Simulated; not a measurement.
# Nd4Au2P4O2, a composed functional +U: a self-consistent calculation at fixed positions

Program: an electronic-structure code (development build), plane waves with its own PAW datasets. The cell matches entry 4333897 of the Crystallography Open Database, at 1.042 times its volume per atom.

## Input

Lengths are in Å, energies in eV and positions fractional. Keys for the starting density, mixing and convergence are left out.

```yaml
crystal:
  lattice:
    - [0.0, 4.26613, 0.0]
    - [7.61218, -2.133065, 0.0]
    - [-1.010409, 2.133065, -7.562428]
  symmetry: { detect: false, time_reversal: true }
  atoms:
    - { symbol: Nd, position: [0.13227, 0.95199, 0.68745] }
    - { symbol: Nd, position: [0.86773, 0.04801, 0.31255] }
    - { symbol: Nd, position: [0.17372, 0.61602, 0.26858] }
    - { symbol: Nd, position: [0.82628, 0.38398, 0.73142] }
    - { symbol: Au, position: [0.41175, 0.6975, 0.874] }
    - { symbol: Au, position: [0.58825, 0.3025, 0.126] }
    - { symbol: P, position: [0.1488, 0.2684, 0.9708] }
    - { symbol: P, position: [0.8512, 0.7316, 0.0292] }
    - { symbol: P, position: [0.5492, 0.6454, 0.547] }
    - { symbol: P, position: [0.4508, 0.3546, 0.453] }
    - { symbol: O, position: [0.28, 0.929, 0.369] }
    - { symbol: O, position: [0.72, 0.071, 0.631] }
kpoints:
  mp_grid: { grid: [5, 3, 3], shift: [0.5, 0.5, 0.5] }
magnetization:
  spin_polarized: false
scf:
  occupations: { method: fermi_dirac }
hamiltonian:
  pseudopotentials: { kind: paw }
  xc: { exchange: r2scan, correlation: pbe }
  hubbard:
    projectors: all-electron-ortho-atomic
    sites: [{ species: P, l: p, u_eff: 2.0 }, { species: O, l: p, u_eff: 4.73 }]
basis:
  ecutwfc: 500
```

## Result

- Free energy: -59870.7489 eV per cell, -4989.2291 eV per atom (its zero depends on the PAW datasets)
- Energy extrapolated to zero smearing: -59870.0464 eV per cell
- Valence electrons: 126
- k-points at the start of the run: 23
- Spin: not polarised

Electrons near each atom are the smooth valence density's integral over a sphere (radii in Å: Nd 1.40, Au 1.40, P 1.39, O 0.95). The spheres may overlap, only waves up to 11 Å⁻¹ are summed, and the values aren't ionic charges.

| Atom | Electrons |
|---|---|
| Nd 1 | 11.41 |
| Nd 2 | 11.41 |
| Nd 3 | 11.44 |
| Nd 4 | 11.44 |
| Au 5 | 18.03 |
| Au 6 | 18.03 |
| P 7 | 4.73 |
| P 8 | 4.73 |
| P 9 | 4.73 |
| P 10 | 4.73 |
| O 11 | 5.78 |
| O 12 | 5.78 |

Eigenvalues of the Hubbard occupation matrices (for one spin):

- P 7 3p: 0.66 0.67 0.74
- P 8 3p: 0.66 0.67 0.74
- P 9 3p: 0.51 0.68 0.73
- P 10 3p: 0.51 0.68 0.73
- O 11 2p: 0.83 0.84 0.85
- O 12 2p: 0.83 0.84 0.85

Long-wave Fourier components of the smooth valence density, as its integral over the cell times exp(-iG·r), in electrons:

| h k l | d, Å | Re | Im |
|---|---|---|---|
| 0 0 1 | 7.562 | 4.93 | 0.00 |
| 0 1 0 | 7.545 | -2.03 | 0.00 |
| 0 1 -1 | 5.734 | -6.50 | 0.00 |
| 0 1 1 | 5.019 | -26.5 | 0.00 |
| 1 0 0 | 3.998 | -8.44 | 0.00 |
| 1 -1 1 | 3.998 | -8.44 | 0.00 |
| 1 0 1 | 3.926 | -12.5 | 0.00 |
| 1 -1 0 | 3.926 | -12.5 | 0.00 |
| 0 0 2 | 3.781 | -19.4 | 0.00 |
| 0 2 0 | 3.773 | -6.61 | 0.00 |
| 0 1 -2 | 3.575 | 21.9 | 0.00 |
| 0 2 -1 | 3.570 | -22.5 | 0.00 |
| 1 -1 2 | 3.241 | -11.7 | 0.00 |
| 1 0 -1 | 3.241 | -11.7 | 0.00 |

This state isn't known to be the ground state.
